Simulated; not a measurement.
# Ca4Si6Ag2, PBE: a self-consistent calculation at fixed positions

Program: an electronic-structure code (development build), plane waves with its own PAW datasets. The cell matches entry 1509769 of the Crystallography Open Database, at 1.036 times its volume per atom.

## Input

Lengths are in Å, energies in eV and positions fractional. Keys for the starting density, mixing and convergence are left out.

```yaml
crystal:
  lattice:
    - [-4.207207, 7.28153, 0.0]
    - [4.207207, 0.0, 4.374686]
    - [4.207207, 7.28153, 0.0]
  atoms:
    - { symbol: Ca, position: [0.24885, 0.4977, 0.75115] }
    - { symbol: Ca, position: [0.75115, 0.5023, 0.24885] }
    - { symbol: Ca, position: [0.25, 0.5, 0.25] }
    - { symbol: Ca, position: [0.75, 0.5, 0.75] }
    - { symbol: Si, position: [0.83667, 1.0, 0.32473] }
    - { symbol: Si, position: [0.16333, 1.0, 0.67527] }
    - { symbol: Si, position: [0.67527, 1.0, 0.16333] }
    - { symbol: Si, position: [0.32473, 1.0, 0.83667] }
    - { symbol: Si, position: [0.1618, 1.0, 0.1618] }
    - { symbol: Si, position: [0.8382, 1.0, 0.8382] }
    - { symbol: Ag, position: [0.66668, 1.0, 0.66668] }
    - { symbol: Ag, position: [0.33332, 1.0, 0.33332] }
kpoints:
  mp_grid: { grid: [3, 4, 3], shift: [0.5, 0.5, 0.5] }
magnetization:
  spin_polarized: false
scf:
  occupations: { method: fermi_dirac }
  lower_state_search: "off"
hamiltonian:
  pseudopotentials: { kind: paw }
  xc: pbe
basis:
  ecutwfc: 420
```

## Result

- Free energy: -26269.0187 eV per cell, -2189.0849 eV per atom (its zero depends on the PAW datasets)
- Energy extrapolated to zero smearing: -26268.9759 eV per cell
- Valence electrons: 102
- k-points at the start of the run: 12
- Spin: not polarised

Electrons near each atom are the smooth valence density's integral over a sphere (radii in Å: Ca 1.40, Si 1.40, Ag 1.40). The spheres may overlap, only waves up to 11 Å⁻¹ are summed, and the values aren't ionic charges.

| Atom | Electrons |
|---|---|
| Ca 1 | 8.42 |
| Ca 2 | 8.42 |
| Ca 3 | 8.38 |
| Ca 4 | 8.38 |
| Si 5 | 3.43 |
| Si 6 | 3.43 |
| Si 7 | 3.43 |
| Si 8 | 3.43 |
| Si 9 | 3.42 |
| Si 10 | 3.42 |
| Ag 11 | 18.26 |
| Ag 12 | 18.26 |

Long-wave Fourier components of the smooth valence density, as its integral over the cell times exp(-iG·r), in electrons:

| h k l | d, Å | Re | Im |
|---|---|---|---|
| 1 0 1 | 7.282 | -13.6 | 0.00 |
| 0 0 1 | 5.599 | -13.3 | 0.00 |
| 0 1 1 | 5.599 | -13.3 | 0.00 |
| 1 0 0 | 5.599 | -13.3 | 0.00 |
| 1 -1 0 | 5.599 | -13.3 | 0.00 |
| 0 1 0 | 4.375 | 15.4 | 0.00 |
| 1 -1 -1 | 4.207 | 26.2 | 0.00 |
| 1 1 2 | 3.790 | 25.5 | 0.00 |
| 2 0 1 | 3.790 | 25.5 | 0.00 |
| 2 -1 1 | 3.790 | 25.5 | 0.00 |
| 1 0 2 | 3.790 | 25.5 | 0.00 |
| 1 1 1 | 3.750 | -12.3 | 0.00 |
| 1 -1 1 | 3.750 | -12.3 | 0.00 |
| 2 -1 0 | 3.643 | 6.32 | 0.00 |

This state isn't known to be the ground state.
